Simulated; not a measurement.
# TaTi3, a composed functional: a self-consistent calculation at fixed positions

Program: an electronic-structure code (development build), plane waves with its own PAW datasets. The cell is a known structure type with other elements put in, at an estimated volume. It was generated, and needn't be a real material.

## Input

Lengths are in Å, energies in eV and positions fractional. Keys for the starting density, mixing and convergence are left out.

```yaml
crystal:
  lattice:
    - [3.972602, 0.0, 0.0]
    - [0.0, 3.972602, 0.0]
    - [0.0, 0.0, 3.972602]
  atoms:
    - { symbol: Ta, position: [0.0, 0.0, 0.0] }
    - { symbol: Ti, position: [0.0, 0.5, 0.5] }
    - { symbol: Ti, position: [0.5, 0.0, 0.5] }
    - { symbol: Ti, position: [0.5, 0.5, 0.0] }
kpoints:
  mp_grid: { grid: [3, 3, 3], shift: [0, 0, 0] }
magnetization:
  spin_polarized: false
scf:
  occupations: { method: fermi_dirac }
hamiltonian:
  pseudopotentials: { kind: paw }
  xc: { exchange: pbesol, correlation: pbesol, exx: { coeff: 0.114 } }
basis:
  ecutwfc: 420
```

## Result

The hybrid ran on the mesh above. Its free energy and density were then corrected to a 5×5×5 mesh, by adding the change that a PBEsol run showed between the two meshes.

- Free energy: -17251.9436 eV per cell, -4312.9859 eV per atom (its zero depends on the PAW datasets)
- Valence electrons: 49
- k-points at the start of the run: 4
- Spin: not polarised

Electrons near each atom are the smooth valence density's integral over a sphere (radii in Å: Ta 1.40, Ti 1.40). The spheres may overlap, only waves up to 11 Å⁻¹ are summed, and the values aren't ionic charges.

| Atom | Electrons |
|---|---|
| Ta 1 | 11.49 |
| Ti 2 | 11.22 |
| Ti 3 | 11.22 |
| Ti 4 | 11.22 |

Long-wave Fourier components of the smooth valence density, as its integral over the cell times exp(-iG·r), in electrons:

| h k l | d, Å | Re | Im |
|---|---|---|---|
| 0 0 1 | 3.973 | -0.17 | 0.00 |
| 0 1 0 | 3.973 | -0.17 | 0.00 |
| 1 0 0 | 3.973 | -0.17 | 0.00 |
| 0 1 1 | 2.809 | -0.84 | 0.00 |
| 0 1 -1 | 2.809 | -0.84 | 0.00 |
| 1 0 1 | 2.809 | -0.84 | 0.00 |
| 1 0 -1 | 2.809 | -0.84 | 0.00 |
| 1 1 0 | 2.809 | -0.84 | 0.00 |
| 1 -1 0 | 2.809 | -0.84 | 0.00 |
| 1 1 1 | 2.294 | 21.3 | 0.00 |
| 1 1 -1 | 2.294 | 21.3 | 0.00 |
| 1 -1 1 | 2.294 | 21.3 | 0.00 |
| 1 -1 -1 | 2.294 | 21.3 | 0.00 |
| 0 0 2 | 1.986 | 17.6 | 0.00 |

This state isn't known to be the ground state.
